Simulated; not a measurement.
# O8Ni2Hg2, PBE: a self-consistent calculation at fixed positions

Program: an electronic-structure code (development build), plane waves with its own PAW datasets. The cell is a known structure type with other elements put in, at an estimated volume. It was generated, and needn't be a real material.

## Input

Lengths are in Å, energies in eV and positions fractional. Keys for the starting density, mixing and convergence are left out.

```yaml
crystal:
  lattice:
    - [0.0, 5.90388355, 0.0]
    - [5.50021588, -2.95194228, 0.0]
    - [1.90447284, 0.0, -4.65051561]
  atoms:
    - { symbol: O, position: [0.1888, 0.1964, 0.968], spin: 0.0 }
    - { symbol: O, position: [0.9924, 0.8036, 0.532], spin: 0.0 }
    - { symbol: O, position: [0.8112, 0.8036, 0.032], spin: 0.0 }
    - { symbol: O, position: [0.0076, 0.1964, 0.468], spin: 0.0 }
    - { symbol: O, position: [0.4782, 0.2282, 0.5312], spin: 0.0 }
    - { symbol: O, position: [0.25, 0.7718, 0.9688], spin: 0.0 }
    - { symbol: O, position: [0.5218, 0.7718, 0.4688], spin: 0.0 }
    - { symbol: O, position: [0.75, 0.2282, 0.0312], spin: 0.0 }
    - { symbol: Ni, position: [0.18801, 0.0, 0.75], spin: 2.0 }
    - { symbol: Ni, position: [0.81199, 0.0, 0.25], spin: 2.0 }
    - { symbol: Hg, position: [0.5, 0.5, 0.0], spin: 0.0 }
    - { symbol: Hg, position: [0.0, 0.5, 0.5], spin: 0.0 }
kpoints:
  mp_grid: { grid: [4, 4, 4], shift: [0.0, 0.0, 0.5] }
magnetization:
  spin_polarized: true
scf:
  occupations: { method: gaussian, width: 0.0371 }
hamiltonian:
  pseudopotentials: { kind: paw }
  xc: pbe
basis:
  ecutwfc: 420
```

## Result

- Free energy: -43825.6675 eV per cell, -3652.1390 eV per atom (its zero depends on the PAW datasets)
- Energy extrapolated to zero smearing: -43825.6648 eV per cell
- Valence electrons: 124
- k-points at the start of the run: 20
- Spin: collinear
- Total spin moment of the cell: about 3.9 μB

Electrons near each atom are the smooth valence density's integral over a sphere (radii in Å: O 0.95, Ni 1.38, Hg 1.40). The spheres may overlap, only waves up to 11 Å⁻¹ are summed, and the values aren't ionic charges. The spin moments are the program's own, from other spheres that don't overlap.

| Atom | Electrons | Spin moment, μB |
|---|---|---|
| O 1 | 5.59 | 0.10 |
| O 2 | 5.59 | 0.10 |
| O 3 | 5.59 | 0.10 |
| O 4 | 5.59 | 0.10 |
| O 5 | 5.48 | 0.47 |
| O 6 | 5.48 | 0.47 |
| O 7 | 5.48 | 0.47 |
| O 8 | 5.48 | 0.47 |
| Ni 9 | 19.20 | 0.48 |
| Ni 10 | 19.20 | 0.48 |
| Hg 11 | 18.71 | 0.05 |
| Hg 12 | 18.71 | 0.05 |

Long-wave Fourier components of the smooth valence density, as its integral over the cell times exp(-iG·r), in electrons:

| h k l | d, Å | Re | Im |
|---|---|---|---|
| 1 -1 0 | 5.107 | 16.2 | 0.00 |
| 1 0 0 | 5.107 | 16.2 | 0.00 |
| 0 1 0 | 5.090 | 8.76 | 0.00 |
| 1 -1 -1 | 3.819 | -5.34 | 0.00 |
| 1 0 1 | 3.819 | 5.34 | 0.00 |
| 1 -1 1 | 3.153 | 51.2 | 0.00 |
| 1 0 -1 | 3.153 | -51.2 | 0.00 |
| 1 -2 -1 | 2.965 | -49.0 | 0.00 |
| 1 1 1 | 2.965 | 49.0 | 0.00 |
| 2 -1 0 | 2.952 | -38.4 | 0.00 |
| 1 -2 0 | 2.942 | 12.1 | 0.00 |
| 1 1 0 | 2.942 | 12.1 | 0.00 |
| 2 -2 0 | 2.554 | 5.89 | 0.00 |
| 2 0 0 | 2.554 | 5.89 | 0.00 |

This state isn't known to be the ground state.
